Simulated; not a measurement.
# ReRb2I6, BLYP with spin-orbit coupling: a self-consistent calculation at fixed positions

Program: an electronic-structure code (development build), plane waves with its own PAW datasets. The cell is a known structure type with other elements put in, then strained and with its atoms displaced. It was generated, and needn't be a real material.

## Input

Lengths are in Å, energies in eV and positions fractional. Keys for the starting density, mixing and convergence are left out.

```yaml
crystal:
  lattice:
    - [0.048513, 5.569548, 5.62291]
    - [5.842551, -0.13223, 5.803653]
    - [5.889958, 5.797698, -0.179637]
  atoms:
    - { symbol: Re, position: [0.981305, 0.00884, 0.042549] }
    - { symbol: Rb, position: [0.248482, 0.227768, 0.289537] }
    - { symbol: Rb, position: [0.755249, 0.784637, 0.733556] }
    - { symbol: I, position: [0.736803, 0.250987, 0.207946] }
    - { symbol: I, position: [0.244228, 0.77072, 0.230705] }
    - { symbol: I, position: [0.228239, 0.762132, 0.738952] }
    - { symbol: I, position: [0.768623, 0.233531, 0.753618] }
    - { symbol: I, position: [0.228252, 0.245581, 0.775189] }
    - { symbol: I, position: [0.779808, 0.726204, 0.231419] }
kpoints:
  mp_grid: { grid: [3, 3, 3], shift: [0.0, 0.5, 0.5] }
magnetization:
  noncollinear: true
  spin_orbit: true
scf:
  occupations: { method: gaussian, width: 0.1892 }
hamiltonian:
  pseudopotentials: { kind: paw_fr }
  xc: blyp
basis:
  ecutwfc: 420
```

## Result

- Free energy: -62688.1259 eV per cell, -6965.3473 eV per atom (its zero depends on the PAW datasets)
- Energy extrapolated to zero smearing: -62688.0524 eV per cell
- Valence electrons: 135
- k-points at the start of the run: 14
- Spin: spinor wavefunctions, with every site's spin moment under 0.01 μB

Electrons near each atom are the smooth valence density's integral over a sphere (radii in Å: Re 1.40, Rb 1.40, I 1.40). The spheres may overlap, only waves up to 11 Å⁻¹ are summed, and the values aren't ionic charges.

| Atom | Electrons |
|---|---|
| Re 1 | 13.48 |
| Rb 2 | 7.42 |
| Rb 3 | 7.42 |
| I 4 | 15.24 |
| I 5 | 15.15 |
| I 6 | 15.08 |
| I 7 | 15.10 |
| I 8 | 15.10 |
| I 9 | 15.09 |

Long-wave Fourier components of the smooth valence density, as its integral over the cell times exp(-iG·r), in electrons:

| h k l | d, Å | Re | Im |
|---|---|---|---|
| 0 0 1 | 6.870 | 19.3 | -2.50 |
| 0 1 0 | 6.796 | 18.5 | -1.00 |
| 1 1 1 | 6.589 | 15.3 | -1.65 |
| 1 0 0 | 6.516 | 21.1 | 1.30 |
| 0 1 1 | 5.841 | 27.0 | -3.09 |
| 1 1 0 | 5.795 | 28.0 | 0.07 |
| 1 0 1 | 5.741 | 26.8 | 5.58 |
| 0 1 -1 | 4.212 | -4.27 | -3.84 |
| 1 1 2 | 4.129 | -2.76 | -17.4 |
| 1 2 1 | 4.116 | -3.30 | -13.2 |
| 1 0 -1 | 4.112 | -3.24 | 3.99 |
| 1 -1 0 | 4.061 | -3.74 | -3.74 |
| 2 1 1 | 3.957 | -4.85 | 6.56 |
| 1 1 -1 | 3.560 | 11.9 | 2.24 |

A later search on this cell and these settings reached a lower state, so the state above isn't the ground state.
